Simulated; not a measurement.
# Be18O18, PBE +U: a self-consistent calculation at fixed positions

Program: an electronic-structure code (development build), plane waves with its own PAW datasets. The cell is a crystal's, with a point defect. It was generated, and needn't be a real material.

## Input

Lengths are in Å, energies in eV and positions fractional. Keys for the starting density, mixing and convergence are left out.

```yaml
crystal:
  lattice:
    - [8.10080327, 0.0, 0.0]
    - [-4.05040163, 7.01550142, 0.0]
    - [0.0, 0.0, 4.36093243]
  atoms:
    - { symbol: Be, position: [0.111111111, 0.888888889, 0.0] }
    - { symbol: Be, position: [0.111111111, 0.222222222, 0.0] }
    - { symbol: Be, position: [0.124341137, 0.562170569, 0.007203749] }
    - { symbol: Be, position: [0.444444444, 0.888888889, 0.0] }
    - { symbol: Be, position: [0.444444444, 0.222222222, 0.0] }
    - { symbol: Be, position: [0.444444444, 0.555555556, 0.0] }
    - { symbol: Be, position: [0.777777778, 0.888888889, 0.0] }
    - { symbol: Be, position: [0.771162765, 0.208992196, 0.007203749] }
    - { symbol: Be, position: [0.771162765, 0.562170569, 0.007203749] }
    - { symbol: Be, position: [0.222222222, 0.777777778, 0.5] }
    - { symbol: Be, position: [0.222222222, 0.111111111, 0.5] }
    - { symbol: Be, position: [0.222222222, 0.444444444, 0.5] }
    - { symbol: Be, position: [0.555555556, 0.777777778, 0.5] }
    - { symbol: Be, position: [0.555555556, 0.111111111, 0.5] }
    - { symbol: Be, position: [0.555555556, 0.444444444, 0.5] }
    - { symbol: Be, position: [0.888888889, 0.777777778, 0.5] }
    - { symbol: Be, position: [0.888888889, 0.111111111, 0.5] }
    - { symbol: Be, position: [0.888888889, 0.444444444, 0.477530573] }
    - { symbol: O, position: [0.111111111, 0.888888889, 0.379] }
    - { symbol: O, position: [0.111111111, 0.222222222, 0.379] }
    - { symbol: O, position: [0.111111111, 0.555555556, 0.379] }
    - { symbol: O, position: [0.444444444, 0.888888889, 0.379] }
    - { symbol: O, position: [0.444444444, 0.222222222, 0.379] }
    - { symbol: O, position: [0.444444444, 0.555555556, 0.379] }
    - { symbol: O, position: [0.777777778, 0.888888889, 0.379] }
    - { symbol: O, position: [0.777777778, 0.222222222, 0.379] }
    - { symbol: O, position: [0.777777778, 0.555555556, 0.379] }
    - { symbol: O, position: [0.222222222, 0.777777778, 0.879] }
    - { symbol: O, position: [0.222222222, 0.111111111, 0.879] }
    - { symbol: O, position: [0.222222222, 0.444444444, 0.879] }
    - { symbol: O, position: [0.555555556, 0.777777778, 0.879] }
    - { symbol: O, position: [0.555555556, 0.111111111, 0.879] }
    - { symbol: O, position: [0.555555556, 0.444444444, 0.879] }
    - { symbol: O, position: [0.888888889, 0.777777778, 0.879] }
    - { symbol: O, position: [0.888888889, 0.111111111, 0.879] }
    - { symbol: O, position: [0.888888889, 0.444444444, 0.879], spin: 1.0 }
kpoints:
  mp_grid: { grid: [3, 3, 4], shift: [0.0, 0.0, 0.0] }
magnetization:
  spin_polarized: true
scf:
  occupations: { method: fermi_dirac }
hamiltonian:
  pseudopotentials: { kind: paw }
  xc: pbe
  hubbard:
    projectors: all-electron-ortho-atomic
    sites: [{ species: O, l: p, u_eff: 6.83 }]
basis:
  ecutwfc: 420
total_charge: 1
```

## Result

- Free energy: -11917.8774 eV per cell, -331.0521 eV per atom (its zero depends on the PAW datasets)
- Energy extrapolated to zero smearing: -11917.8766 eV per cell
- Valence electrons: 143
- k-points at the start of the run: 19 (the crystal's symmetry wasn't imposed)
- Spin: collinear
- Total spin moment of the cell: about 1.0 μB

Electrons near each atom are the smooth valence density's integral over a sphere (radii in Å: Be 1.31, O 0.95). The spheres may overlap, only waves up to 11 Å⁻¹ are summed, and the values aren't ionic charges. The spin moments are the program's own, from other spheres that don't overlap.

| Atom | Electrons | Spin moment, μB |
|---|---|---|
| Be 1 | 4.38 | 0.00 |
| Be 2 | 4.38 | 0.00 |
| Be 3 | 4.38 | 0.00 |
| Be 4 | 4.37 | 0.00 |
| Be 5 | 4.38 | 0.00 |
| Be 6 | 4.38 | 0.00 |
| Be 7 | 4.37 | 0.00 |
| Be 8 | 4.32 | 0.01 |
| Be 9 | 4.38 | 0.00 |
| Be 10 | 4.38 | 0.00 |
| Be 11 | 4.38 | 0.00 |
| Be 12 | 4.38 | 0.00 |
| Be 13 | 4.39 | 0.00 |
| Be 14 | 4.38 | 0.00 |
| Be 15 | 4.38 | 0.00 |
| Be 16 | 4.38 | 0.00 |
| Be 17 | 4.38 | 0.00 |
| Be 18 | 4.39 | 0.00 |
| O 19 | 6.00 | 0.00 |
| O 20 | 6.00 | 0.00 |
| O 21 | 6.01 | 0.01 |
| O 22 | 6.00 | 0.00 |
| O 23 | 6.00 | 0.00 |
| O 24 | 6.00 | 0.00 |
| O 25 | 6.00 | 0.00 |
| O 26 | 6.01 | 0.02 |
| O 27 | 6.01 | 0.01 |
| O 28 | 6.00 | 0.02 |
| O 29 | 6.00 | 0.00 |
| O 30 | 6.01 | 0.00 |
| O 31 | 6.00 | 0.00 |
| O 32 | 6.00 | 0.02 |
| O 33 | 6.01 | 0.00 |
| O 34 | 6.00 | 0.02 |
| O 35 | 6.00 | 0.02 |
| O 36 | 5.62 | 0.65 |

Long-wave Fourier components of the smooth valence density, as its integral over the cell times exp(-iG·r), in electrons:

| h k l | d, Å | Re | Im |
|---|---|---|---|
| 1 0 0 | 7.016 | -0.42 | -0.29 |
| 0 1 0 | 7.016 | 0.40 | 0.22 |
| 1 -1 0 | 7.016 | 0.47 | 0.22 |
| 0 0 1 | 4.361 | -0.29 | -0.54 |
| 1 1 0 | 4.050 | 0.20 | 0.37 |
| 2 -1 0 | 4.050 | 0.25 | 0.43 |
| 1 -2 0 | 4.050 | -0.42 | 0.01 |
| 1 0 1 | 3.704 | -0.05 | -0.46 |
| 1 0 -1 | 3.704 | -0.55 | 0.11 |
| 0 1 1 | 3.704 | 0.13 | 0.43 |
| 0 1 -1 | 3.704 | 0.40 | -0.19 |
| 1 -1 1 | 3.704 | 0.18 | 0.53 |
| 1 -1 -1 | 3.704 | 0.42 | -0.19 |
| 2 0 0 | 3.508 | -0.13 | -0.51 |

This state isn't known to be the ground state.
